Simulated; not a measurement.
# Ho2Au6, a composed functional: a self-consistent calculation at fixed positions

Program: an electronic-structure code (development build), plane waves with its own PAW datasets. The cell is disordered. It was generated, and needn't be a real material.

## Input

Lengths are in Å, energies in eV and positions fractional. Keys for the starting density, mixing and convergence are left out.

```yaml
crystal:
  lattice:
    - [4.312652, 0.189938, 1.128692]
    - [0.799232, 7.099385, -0.677692]
    - [-0.747971, -0.387929, 5.093371]
  atoms:
    - { symbol: Ho, position: [0.648824, 0.615923, 0.251237] }
    - { symbol: Ho, position: [0.603807, 0.376305, 0.697934] }
    - { symbol: Au, position: [0.163507, 0.708211, 0.954508] }
    - { symbol: Au, position: [0.17083, 0.296992, 0.355807] }
    - { symbol: Au, position: [0.076586, 0.812119, 0.525328] }
    - { symbol: Au, position: [0.512218, 0.985556, 0.092775] }
    - { symbol: Au, position: [0.53956, 0.982078, 0.58405] }
    - { symbol: Au, position: [0.108742, 0.193335, 0.883116] }
kpoints:
  mp_grid: { grid: [4, 3, 4], shift: [0.5, 0.0, 0.0] }
magnetization:
  spin_polarized: false
scf:
  occupations: { method: fermi_dirac }
  lower_state_search: "off"
hamiltonian:
  pseudopotentials: { kind: paw }
  xc: { exchange: b88, correlation: pbe }
basis:
  ecutwfc: 420
```

## Result

- Free energy: -101840.0076 eV per cell, -12730.0009 eV per atom (its zero depends on the PAW datasets)
- Energy extrapolated to zero smearing: -101839.3180 eV per cell
- Valence electrons: 156
- k-points at the start of the run: 24
- Spin: not polarised

Electrons near each atom are the smooth valence density's integral over a sphere (radii in Å: Ho 1.40, Au 1.40). The spheres may overlap, only waves up to 11 Å⁻¹ are summed, and the values aren't ionic charges.

| Atom | Electrons |
|---|---|
| Ho 1 | 19.15 |
| Ho 2 | 19.15 |
| Au 3 | 18.00 |
| Au 4 | 18.05 |
| Au 5 | 18.14 |
| Au 6 | 18.08 |
| Au 7 | 18.33 |
| Au 8 | 18.14 |

Long-wave Fourier components of the smooth valence density, as its integral over the cell times exp(-iG·r), in electrons:

| h k l | d, Å | Re | Im |
|---|---|---|---|
| 0 1 0 | 6.976 | 9.67 | 2.79 |
| 0 0 1 | 5.030 | -4.67 | 3.40 |
| 0 1 -1 | 4.532 | -13.4 | -5.25 |
| 1 0 0 | 4.387 | -12.6 | -14.1 |
| 1 1 0 | 3.991 | -11.9 | -8.91 |
| 0 1 1 | 3.741 | 13.8 | 8.44 |
| 1 0 1 | 3.548 | 5.62 | -4.72 |
| 0 2 0 | 3.488 | -14.0 | 6.81 |
| 1 -1 0 | 3.487 | -2.00 | -11.4 |
| 1 -1 1 | 3.189 | 6.22 | -3.64 |
| 0 2 -1 | 3.179 | 14.0 | -25.0 |
| 1 1 1 | 3.136 | -15.3 | 17.2 |
| 1 1 -1 | 3.117 | 13.5 | -33.9 |
| 1 0 -1 | 3.108 | -0.37 | -11.8 |

This state isn't known to be the ground state.
